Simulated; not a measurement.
# K2O4Pr2, r2SCAN: a self-consistent calculation at fixed positions

Program: an electronic-structure code (development build), plane waves with its own PAW datasets. The cell is disordered. It was generated, and needn't be a real material.

## Input

Lengths are in Å, energies in eV and positions fractional. Keys for the starting density, mixing and convergence are left out.

```yaml
crystal:
  lattice:
    - [5.029059, 0.305567, 0.943118]
    - [0.031835, 5.541197, 0.904764]
    - [-0.652649, -1.240465, 5.43322]
  atoms:
    - { symbol: K, position: [0.676872, 0.192542, 0.394934] }
    - { symbol: K, position: [0.624497, 0.522771, 0.911379] }
    - { symbol: O, position: [0.004737, 0.358818, 0.126146] }
    - { symbol: O, position: [0.508218, 0.90253, 0.127634] }
    - { symbol: O, position: [0.372548, 0.8709, 0.616673] }
    - { symbol: O, position: [0.306732, 0.396314, 0.177535] }
    - { symbol: Pr, position: [0.13725, 0.500618, 0.573265] }
    - { symbol: Pr, position: [0.957508, 0.99608, 0.869984] }
kpoints:
  mp_grid: { grid: [4, 3, 3], shift: [0.0, 0.5, 0.0] }
magnetization:
  spin_polarized: false
scf:
  occupations: { method: fermi_dirac }
  lower_state_search: standard
hamiltonian:
  pseudopotentials: { kind: paw }
  xc: r2scan
basis:
  ecutwfc: 500
```

## Result

- Free energy: -19249.4782 eV per cell, -2406.1848 eV per atom (its zero depends on the PAW datasets)
- Energy extrapolated to zero smearing: -19249.1733 eV per cell
- Valence electrons: 68
- k-points at the start of the run: 19
- Spin: not polarised

Electrons near each atom are the smooth valence density's integral over a sphere (radii in Å: K 1.40, O 0.95, Pr 1.40). The spheres may overlap, only waves up to 11 Å⁻¹ are summed, and the values aren't ionic charges.

| Atom | Electrons |
|---|---|
| K 1 | 8.03 |
| K 2 | 8.07 |
| O 3 | 5.57 |
| O 4 | 5.48 |
| O 5 | 5.49 |
| O 6 | 5.56 |
| Pr 7 | 10.52 |
| Pr 8 | 10.43 |

Long-wave Fourier components of the smooth valence density, as its integral over the cell times exp(-iG·r), in electrons:

| h k l | d, Å | Re | Im |
|---|---|---|---|
| 0 0 1 | 5.591 | 4.56 | 1.50 |
| 0 1 0 | 5.577 | -3.84 | -5.62 |
| 1 0 0 | 5.095 | 0.71 | -2.37 |
| 0 1 -1 | 4.090 | 11.9 | -2.21 |
| 1 1 0 | 3.959 | 1.19 | 0.39 |
| 1 0 1 | 3.878 | 1.22 | 13.2 |
| 0 1 1 | 3.821 | -8.67 | 3.29 |
| 1 0 -1 | 3.663 | 0.30 | 0.22 |
| 1 -1 0 | 3.591 | -7.03 | 12.7 |
| 1 1 -1 | 3.237 | -2.35 | -16.9 |
| 1 1 1 | 3.225 | 5.92 | -0.03 |
| 1 -1 1 | 3.144 | 20.9 | 6.12 |
| 1 -1 -1 | 2.912 | 9.60 | -4.96 |
| 0 0 2 | 2.795 | 3.43 | -6.41 |

This state isn't known to be the ground state.
